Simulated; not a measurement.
# Sr2CuO2Cl2, r2SCAN +U with spin-orbit coupling: a self-consistent calculation at fixed positions

Program: an electronic-structure code (development build), plane waves with its own PAW datasets. The cell is strained, with displaced atoms. It was generated, and needn't be a real material.

## Input

Lengths are in Å, energies in eV and positions fractional. Keys for the starting density, mixing and convergence are left out.

```yaml
crystal:
  lattice:
    - [1.7e-05, 4.027693, -5.4e-05]
    - [4.025978, 1.7e-05, 0.000157]
    - [2.012689, 2.013961, -7.910698]
  atoms:
    - { symbol: Sr, position: [0.433542, 0.415975, 0.222641] }
    - { symbol: Sr, position: [0.610455, 0.627348, 0.785564] }
    - { symbol: Cu, position: [0.02893, 0.00658, 0.011944], spin: 1, spin_axis: [0.0, 1.0, -1.0e-05] }
    - { symbol: O, position: [0.501667, 0.002112, 0.019017] }
    - { symbol: O, position: [0.01118, 0.495597, 0.003725] }
    - { symbol: Cl, position: [0.19272, 0.191055, 0.618547] }
    - { symbol: Cl, position: [0.81014, 0.85369, 0.364663] }
kpoints:
  mp_grid: { grid: [5, 5, 3], shift: [0.0, 0.0, 0.5] }
magnetization:
  noncollinear: true
  spin_orbit: true
scf:
  occupations: { method: fermi_dirac }
hamiltonian:
  pseudopotentials: { kind: paw_fr }
  xc: r2scan
  hubbard:
    projectors: all-electron-ortho-atomic
    sites: [{ species: Cu, l: d, u_eff: 6.98 }]
basis:
  ecutwfc: 500
```

## Result

- Free energy: -17044.4521 eV per cell, -2434.9217 eV per atom (its zero depends on the PAW datasets)
- Energy extrapolated to zero smearing: -17044.4512 eV per cell
- Valence electrons: 65
- k-points at the start of the run: 75
- Spin: spinor wavefunctions
- Total spin moment of the cell: about (0.0, 1.0, 0.0) μB

Electrons near each atom are the smooth valence density's integral over a sphere (radii in Å: Sr 1.40, Cu 1.40, O 0.95, Cl 1.28). The spheres may overlap, only waves up to 11 Å⁻¹ are summed, and the values aren't ionic charges. The spin moments are the program's own, under a smooth weight round each atom that overlaps its neighbours', so an atom can show some of a neighbour's spin and they needn't add up to the total.

| Atom | Electrons | Spin moment (x, y, z), μB |
|---|---|---|
| Sr 1 | 8.05 | 0.00, 0.00, 0.00 |
| Sr 2 | 7.99 | 0.00, 0.00, 0.00 |
| Cu 3 | 18.74 | 0.00, 0.76, 0.00 |
| O 4 | 5.71 | 0.00, 0.17, 0.00 |
| O 5 | 5.70 | 0.00, 0.17, 0.00 |
| Cl 6 | 6.26 | 0.00, 0.00, 0.00 |
| Cl 7 | 6.28 | 0.00, 0.00, 0.00 |

Eigenvalues of the Hubbard occupation matrices (spin and orbital together):

- Cu 3 3d: 0.30 0.99 0.99 0.99 1.00 1.00 1.00 1.00 1.00 1.00

Long-wave Fourier components of the smooth valence density, as the integral over the cell of the density times exp(-iG·r), in electrons:

| h k l | d, Å | Re | Im |
|---|---|---|---|
| 0 0 1 | 7.911 | 24.2 | -2.79 |
| 0 0 2 | 3.955 | 14.7 | -3.31 |
| 1 0 1 | 3.903 | 11.2 | -2.28 |
| 1 0 0 | 3.903 | 8.85 | -1.82 |
| 0 1 0 | 3.902 | 11.0 | -0.24 |
| 0 1 1 | 3.902 | 9.35 | -1.31 |
| 1 0 2 | 3.201 | 12.5 | -5.98 |
| 1 0 -1 | 3.201 | 11.0 | -2.33 |
| 0 1 -1 | 3.200 | 11.8 | 1.70 |
| 0 1 2 | 3.200 | 12.3 | -4.57 |
| 1 1 1 | 2.847 | 19.4 | -6.41 |
| 1 -1 0 | 2.847 | 20.2 | -0.72 |
| 1 -1 1 | 2.679 | 2.29 | -2.60 |
| 1 1 0 | 2.679 | 3.86 | -2.94 |

This state isn't known to be the ground state.
